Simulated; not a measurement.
# LiCoO2, PBEsol with spin-orbit coupling: a self-consistent calculation at fixed positions

Program: an electronic-structure code (development build), plane waves with its own PAW datasets. The cell is strained, with displaced atoms. It was generated, and needn't be a real material.

## Input

Lengths are in Å, energies in eV and positions fractional. Keys for the starting density, mixing and convergence are left out.

```yaml
crystal:
  lattice:
    - [1.439182, 2.442556, -0.010117]
    - [-1.428911, 2.436626, 0.024896]
    - [-0.06167, -1.6122, 4.718045]
  atoms:
    - { symbol: Li, position: [0.481984, 0.478515, 0.513294] }
    - { symbol: Co, position: [0.039097, 0.958479, 0.975014], spin: 3, spin_axis: [-0.01237, -0.32333, 0.94621] }
    - { symbol: O, position: [0.31462, 0.255358, 0.799725] }
    - { symbol: O, position: [0.764604, 0.67964, 0.192631] }
kpoints:
  mp_grid: { grid: [7, 7, 4], shift: [0.5, 0.5, 0.5] }
magnetization:
  noncollinear: true
  spin_orbit: true
scf:
  occupations: { method: fermi_dirac }
hamiltonian:
  pseudopotentials: { kind: paw_fr }
  xc: pbesol
basis:
  ecutwfc: 420
```

## Result

- Free energy: -6418.6525 eV per cell, -1604.6631 eV per atom (its zero depends on the PAW datasets)
- Energy extrapolated to zero smearing: -6418.6510 eV per cell
- Valence electrons: 32
- k-points at the start of the run: 196
- Spin: spinor wavefunctions, with every site's spin moment under 0.01 μB

Electrons near each atom are the smooth valence density's integral over a sphere (radii in Å: Li 1.40, Co 1.39, O 0.95). The spheres may overlap, only waves up to 11 Å⁻¹ are summed, and the values aren't ionic charges.

| Atom | Electrons |
|---|---|
| Li 1 | 3.23 |
| Co 2 | 18.32 |
| O 3 | 5.80 |
| O 4 | 5.68 |

Long-wave Fourier components of the smooth valence density, as its integral over the cell times exp(-iG·r), in electrons:

| h k l | d, Å | Re | Im |
|---|---|---|---|
| 0 0 1 | 4.722 | 15.8 | 2.56 |
| 0 1 0 | 2.441 | 7.37 | 2.27 |
| 1 0 0 | 2.432 | 8.00 | -2.63 |
| 1 1 -1 | 2.402 | 9.80 | -2.13 |
| 0 0 2 | 2.361 | 6.15 | 2.80 |
| 1 0 -1 | 2.351 | 4.65 | -1.99 |
| 0 1 -1 | 2.313 | 5.22 | 0.18 |
| 1 1 0 | 2.311 | 5.66 | 0.88 |
| 0 1 1 | 2.048 | 15.5 | 5.22 |
| 1 0 1 | 2.013 | 16.3 | -1.99 |
| 1 1 -2 | 2.003 | 16.2 | -2.76 |
| 1 0 -2 | 1.882 | 3.76 | -4.43 |
| 1 1 1 | 1.854 | 3.84 | 1.36 |
| 0 1 -2 | 1.839 | 5.34 | -1.23 |

This state isn't known to be the ground state.
